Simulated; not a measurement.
# Na3OI2, a composed functional: a self-consistent calculation at fixed positions

Program: an electronic-structure code (development build), plane waves with its own PAW datasets. The cell is a crystal's, with a point defect. It was generated, and needn't be a real material.

## Input

Lengths are in Å, energies in eV and positions fractional. Keys for the starting density, mixing and convergence are left out.

```yaml
crystal:
  lattice:
    - [-0.018587, 4.847882, 0.058089]
    - [4.765007, -0.018587, 0.098904]
    - [2.203872, 2.315191, -8.053907]
  atoms:
    - { symbol: Na, position: [0.007741, 0.508717, 0.992174] }
    - { symbol: Na, position: [0.130119, 0.163547, 0.719063] }
    - { symbol: Na, position: [0.859879, 0.884756, 0.282222] }
    - { symbol: O, position: [0.02167, 0.987113, 0.996098] }
    - { symbol: I, position: [0.352605, 0.337037, 0.313738] }
    - { symbol: I, position: [0.66424, 0.667249, 0.689297] }
kpoints:
  mp_grid: { grid: [2, 2, 1], shift: [0, 0, 0] }
magnetization:
  spin_polarized: false
scf:
  occupations: { method: fermi_dirac }
hamiltonian:
  pseudopotentials: { kind: paw }
  xc:
    exchange: pbe
    correlation: pbe
    exx: { coeff: 0.486, omega: 0.149 }
total_charge: -2
basis:
  ecutwfc: 420
```

## Result

The hybrid ran on the mesh above. Its free energy and density were then corrected to a 4×4×3 mesh, by adding the change that a PBE run showed between the two meshes.

- Free energy: -20065.7978 eV per cell, -3344.2996 eV per atom (its zero depends on the PAW datasets)
- Valence electrons: 69
- k-points at the start of the run: 4
- Spin: not polarised

Electrons near each atom are the smooth valence density's integral over a sphere (radii in Å: Na 1.40, O 0.95, I 1.40). The spheres may overlap, only waves up to 11 Å⁻¹ are summed, and the values aren't ionic charges.

| Atom | Electrons |
|---|---|
| Na 1 | 8.35 |
| Na 2 | 8.36 |
| Na 3 | 8.33 |
| O 4 | 5.61 |
| I 5 | 15.23 |
| I 6 | 15.24 |

Long-wave Fourier components of the smooth valence density, as its integral over the cell times exp(-iG·r), in electrons:

| h k l | d, Å | Re | Im |
|---|---|---|---|
| 0 0 1 | 8.125 | -0.75 | 0.69 |
| 1 0 0 | 4.676 | 8.42 | -0.04 |
| 0 1 0 | 4.622 | -5.78 | -0.40 |
| 1 0 1 | 4.614 | 7.69 | 0.54 |
| 0 1 1 | 4.519 | -8.41 | -0.46 |
| 0 0 2 | 4.063 | -18.5 | 1.45 |
| 1 0 -1 | 3.657 | 23.0 | -2.99 |
| 0 1 -1 | 3.653 | 9.24 | 2.80 |
| 1 0 2 | 3.569 | 22.3 | -2.04 |
| 0 1 2 | 3.505 | 8.05 | 1.64 |
| 1 -1 0 | 3.411 | 34.1 | 0.49 |
| 1 1 1 | 3.382 | 34.1 | -3.19 |
| 1 1 0 | 3.176 | -13.1 | 1.29 |
| 1 -1 1 | 3.160 | -14.2 | -1.38 |

This state isn't known to be the ground state.
